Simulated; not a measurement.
# Li3LaBi2, PBE: a self-consistent calculation at fixed positions

Program: an electronic-structure code (development build), plane waves with its own PAW datasets. The cell matches entry 2020120 of the Crystallography Open Database, at 1.009 times its volume per atom.

## Input

Lengths are in Å, energies in eV and positions fractional. Keys for the starting density, mixing and convergence are left out.

```yaml
crystal:
  lattice:
    - [4.714498, 0.0, 0.0]
    - [-2.357249, 4.082879, 0.0]
    - [0.0, 0.0, 7.564758]
  atoms:
    - { symbol: Li, position: [0.3333, 0.6667, 0.646] }
    - { symbol: Li, position: [0.6667, 0.3333, 0.354] }
    - { symbol: Li, position: [0.0, 0.0, 0.5] }
    - { symbol: La, position: [0.0, 0.0, 0.0] }
    - { symbol: Bi, position: [0.3333, 0.6667, 0.25575] }
    - { symbol: Bi, position: [0.6667, 0.3333, 0.74425] }
kpoints:
  mp_grid: { grid: [5, 5, 3], shift: [0.0, 0.0, 0.5] }
magnetization:
  spin_polarized: false
scf:
  occupations: { method: fermi_dirac }
  lower_state_search: "off"
hamiltonian:
  pseudopotentials: { kind: paw }
  xc: pbe
basis:
  ecutwfc: 420
```

## Result

- Free energy: -31661.7479 eV per cell, -5276.9580 eV per atom (its zero depends on the PAW datasets)
- Energy extrapolated to zero smearing: -31661.7405 eV per cell
- Valence electrons: 50
- k-points at the start of the run: 24
- Spin: not polarised

Electrons near each atom are the smooth valence density's integral over a sphere (radii in Å: Li 1.40, La 1.40, Bi 1.40). The spheres may overlap, only waves up to 11 Å⁻¹ are summed, and the values aren't ionic charges.

| Atom | Electrons |
|---|---|
| Li 1 | 2.73 |
| Li 2 | 2.73 |
| Li 3 | 2.49 |
| La 4 | 8.17 |
| Bi 5 | 13.03 |
| Bi 6 | 13.03 |

Long-wave Fourier components of the smooth valence density, as its integral over the cell times exp(-iG·r), in electrons:

| h k l | d, Å | Re | Im |
|---|---|---|---|
| 0 0 1 | 7.565 | 2.19 | 0.00 |
| 1 0 0 | 4.083 | -4.47 | 0.00 |
| 0 1 0 | 4.083 | -4.47 | 0.00 |
| 1 -1 0 | 4.083 | -4.48 | 0.00 |
| 0 0 2 | 3.782 | -13.2 | 0.00 |
| 1 0 1 | 3.593 | -8.82 | 0.00 |
| 1 0 -1 | 3.593 | 18.3 | 0.00 |
| 0 1 1 | 3.593 | 18.3 | 0.00 |
| 0 1 -1 | 3.593 | -8.82 | 0.00 |
| 1 -1 1 | 3.593 | 18.3 | 0.00 |
| 1 -1 -1 | 3.593 | -8.81 | 0.00 |
| 0 1 2 | 2.775 | 14.9 | 0.00 |
| 0 1 -2 | 2.775 | 10.7 | 0.00 |
| 1 0 2 | 2.775 | 10.7 | 0.00 |

This state isn't known to be the ground state.
